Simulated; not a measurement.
# OH2, revPBE: a self-consistent calculation at fixed positions

Program: an electronic-structure code (development build), plane waves with its own PAW datasets. The system is an isolated atom, molecule or cluster in a periodic box.

## Input

Lengths are in Å, energies in eV and positions fractional. Keys for the starting density, mixing and convergence are left out.

```yaml
crystal:
  lattice:
    - [12.564277, 0.0, 0.0]
    - [0.0, 11.89343, 0.0]
    - [0.0, 0.0, 13.268709]
  atoms:
    - { symbol: O, position: [0.468859633, 0.497727601, 0.483038985] }
    - { symbol: H, position: [0.491546763, 0.504694429, 0.55603198] }
    - { symbol: H, position: [0.531140367, 0.495305571, 0.44396802] }
kpoints:
  mp_grid: { grid: [1, 1, 1], shift: [0.0, 0.0, 0.0] }
magnetization:
  spin_polarized: false
scf:
  occupations: { method: gaussian, width: 0.0114 }
  lower_state_search: "off"
hamiltonian:
  pseudopotentials: { kind: paw }
  xc: revpbe
basis:
  ecutwfc: 420
```

## Result

- Free energy: -600.7801 eV per cell, -200.2600 eV per atom (its zero depends on the PAW datasets)
- Energy extrapolated to zero smearing: -600.7801 eV per cell
- Valence electrons: 8
- k-points at the start of the run: 1
- Spin: not polarised

Electrons near each atom are the smooth valence density's integral over a sphere (radii in Å: O 0.95, H 0.66). The spheres may overlap, only waves up to 11 Å⁻¹ are summed, and the values aren't ionic charges.

| Atom | Electrons |
|---|---|
| O 1 | 5.94 |
| H 2 | 0.94 |
| H 3 | 1.13 |

Long-wave Fourier components of the smooth valence density, as its integral over the cell times exp(-iG·r), in electrons:

| h k l | d, Å | Re | Im |
|---|---|---|---|
| 0 0 1 | 13.269 | -7.74 | -0.69 |
| 1 0 0 | 12.564 | -7.68 | -1.16 |
| 0 1 0 | 11.893 | -7.77 | -0.09 |
| 1 0 1 | 9.123 | 7.34 | 1.79 |
| 1 0 -1 | 9.123 | 7.52 | 0.48 |
| 0 1 1 | 8.856 | 7.50 | 0.76 |
| 0 1 -1 | 8.856 | 7.54 | -0.58 |
| 1 1 0 | 8.637 | 7.45 | 1.22 |
| 1 -1 0 | 8.637 | 7.48 | 1.04 |
| 1 1 1 | 7.239 | -7.11 | -1.83 |
| 1 1 -1 | 7.239 | -7.31 | -0.56 |
| 1 -1 1 | 7.239 | -7.17 | -1.66 |
| 1 -1 -1 | 7.239 | -7.30 | -0.38 |
| 0 0 2 | 6.634 | 6.99 | 1.29 |

This state isn't known to be the ground state.
